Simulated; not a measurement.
# SrIrO3, PBE: a self-consistent calculation at fixed positions

Program: an electronic-structure code (development build), plane waves with its own PAW datasets. The cell is a known structure type with other elements put in, then strained and with its atoms displaced. It was generated, and needn't be a real material.

## Input

Lengths are in Å, energies in eV and positions fractional. Keys for the starting density, mixing and convergence are left out.

```yaml
crystal:
  lattice:
    - [3.774939, 0.000347, 0.026711]
    - [0.000347, 3.894568, 0.15908]
    - [0.026711, 0.15908, 3.856261]
  atoms:
    - { symbol: Sr, position: [0.000529, 0.992328, 0.999692] }
    - { symbol: Ir, position: [0.491386, 0.519089, 0.500732] }
    - { symbol: O, position: [0.003332, 0.501186, 0.50259] }
    - { symbol: O, position: [0.50065, 0.001258, 0.501293] }
    - { symbol: O, position: [0.4999, 0.50129, 0.004729] }
kpoints:
  mp_grid: { grid: [5, 5, 5], shift: [0.0, 0.0, 0.5] }
magnetization:
  spin_polarized: false
scf:
  occupations: { method: fermi_dirac }
  lower_state_search: "off"
hamiltonian:
  pseudopotentials: { kind: paw }
  xc: pbe
basis:
  ecutwfc: 420
```

## Result

- Free energy: -17181.1025 eV per cell, -3436.2205 eV per atom (its zero depends on the PAW datasets)
- Energy extrapolated to zero smearing: -17181.0480 eV per cell
- Valence electrons: 45
- k-points at the start of the run: 63
- Spin: not polarised

Electrons near each atom are the smooth valence density's integral over a sphere (radii in Å: Sr 1.40, Ir 1.40, O 0.95). The spheres may overlap, only waves up to 11 Å⁻¹ are summed, and the values aren't ionic charges.

| Atom | Electrons |
|---|---|
| Sr 1 | 8.12 |
| Ir 2 | 17.15 |
| O 3 | 5.89 |
| O 4 | 5.84 |
| O 5 | 5.84 |

Long-wave Fourier components of the smooth valence density, as the integral over the cell of the density times exp(-iG·r), in electrons:

| h k l | d, Å | Re | Im |
|---|---|---|---|
| 0 1 0 | 3.885 | -10.9 | 1.75 |
| 0 0 1 | 3.846 | -10.9 | 0.04 |
| 1 0 0 | 3.775 | -10.9 | -0.73 |
| 0 1 1 | 2.853 | 9.25 | -0.81 |
| 1 0 1 | 2.713 | 8.69 | 0.66 |
| 1 -1 0 | 2.708 | 8.51 | 1.40 |
| 1 1 0 | 2.706 | 8.62 | -0.26 |
| 1 0 -1 | 2.675 | 8.49 | 0.40 |
| 0 1 -1 | 2.628 | 8.18 | -0.86 |
| 1 1 1 | 2.287 | 6.70 | 0.29 |
| 1 -1 -1 | 2.265 | 6.73 | -1.26 |
| 1 -1 1 | 2.167 | 6.40 | -1.46 |
| 1 1 -1 | 2.147 | 6.24 | 0.55 |
| 0 2 0 | 1.942 | 16.0 | -1.22 |

This state isn't known to be the ground state.
